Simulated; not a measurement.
# Cl4Cs2Pd, r2SCAN with spin-orbit coupling: a self-consistent calculation at fixed positions

Program: an electronic-structure code (development build), plane waves with its own PAW datasets. The cell is a known structure type with other elements put in, at an estimated volume. It was generated, and needn't be a real material.

## Input

Lengths are in Å, energies in eV and positions fractional. Keys for the starting density, mixing and convergence are left out.

```yaml
crystal:
  lattice:
    - [7.255183, 0.0, 0.0]
    - [0.0, 7.255183, 0.0]
    - [0.0, 0.0, 4.212837]
  atoms:
    - { symbol: Cl, position: [0.23214, 0.23214, 0.0] }
    - { symbol: Cl, position: [0.76786, 0.23214, 0.0] }
    - { symbol: Cl, position: [0.76786, 0.76786, 0.0] }
    - { symbol: Cl, position: [0.23214, 0.76786, 0.0] }
    - { symbol: Cs, position: [0.0, 0.5, 0.5] }
    - { symbol: Cs, position: [0.5, 0.0, 0.5] }
    - { symbol: Pd, position: [0.0, 0.0, 0.0], spin: 1, spin_axis: [0.0, 0.0, 1.0] }
kpoints:
  mp_grid: { grid: [3, 3, 4], shift: [0.5, 0.5, 0.5] }
magnetization:
  noncollinear: true
  spin_orbit: true
scf:
  occupations: { method: methfessel_paxton, width: 0.0456 }
hamiltonian:
  pseudopotentials: { kind: paw_fr }
  xc: r2scan
basis:
  ecutwfc: 500
```

## Result

- Free energy: -22668.3800 eV per cell, -3238.3400 eV per atom (its zero depends on the PAW datasets)
- Energy extrapolated to zero smearing: -22668.3800 eV per cell
- Valence electrons: 64
- k-points at the start of the run: 6
- Spin: spinor wavefunctions, with every site's spin moment under 0.01 μB

Electrons near each atom are the smooth valence density's integral over a sphere (radii in Å: Cl 1.28, Cs 1.40, Pd 1.40). The spheres may overlap, only waves up to 11 Å⁻¹ are summed, and the values aren't ionic charges.

| Atom | Electrons |
|---|---|
| Cl 1 | 6.25 |
| Cl 2 | 6.25 |
| Cl 3 | 6.25 |
| Cl 4 | 6.25 |
| Cs 5 | 6.72 |
| Cs 6 | 6.72 |
| Pd 7 | 17.20 |

Long-wave Fourier components of the smooth valence density, as its integral over the cell times exp(-iG·r), in electrons:

| h k l | d, Å | Re | Im |
|---|---|---|---|
| 0 1 0 | 7.255 | 19.3 | 0.00 |
| 1 0 0 | 7.255 | 19.3 | 0.00 |
| 1 1 0 | 5.130 | 3.55 | 0.00 |
| 1 -1 0 | 5.130 | 3.55 | 0.00 |
| 0 0 1 | 4.213 | 24.1 | 0.00 |
| 0 1 1 | 3.643 | 15.1 | 0.00 |
| 0 1 -1 | 3.643 | 15.1 | 0.00 |
| 1 0 1 | 3.643 | 15.1 | 0.00 |
| 1 0 -1 | 3.643 | 15.1 | 0.00 |
| 0 2 0 | 3.628 | 4.18 | 0.00 |
| 2 0 0 | 3.628 | 4.18 | 0.00 |
| 1 1 1 | 3.256 | 19.4 | 0.00 |
| 1 1 -1 | 3.256 | 19.4 | 0.00 |
| 1 -1 1 | 3.256 | 19.4 | 0.00 |

This state isn't known to be the ground state.
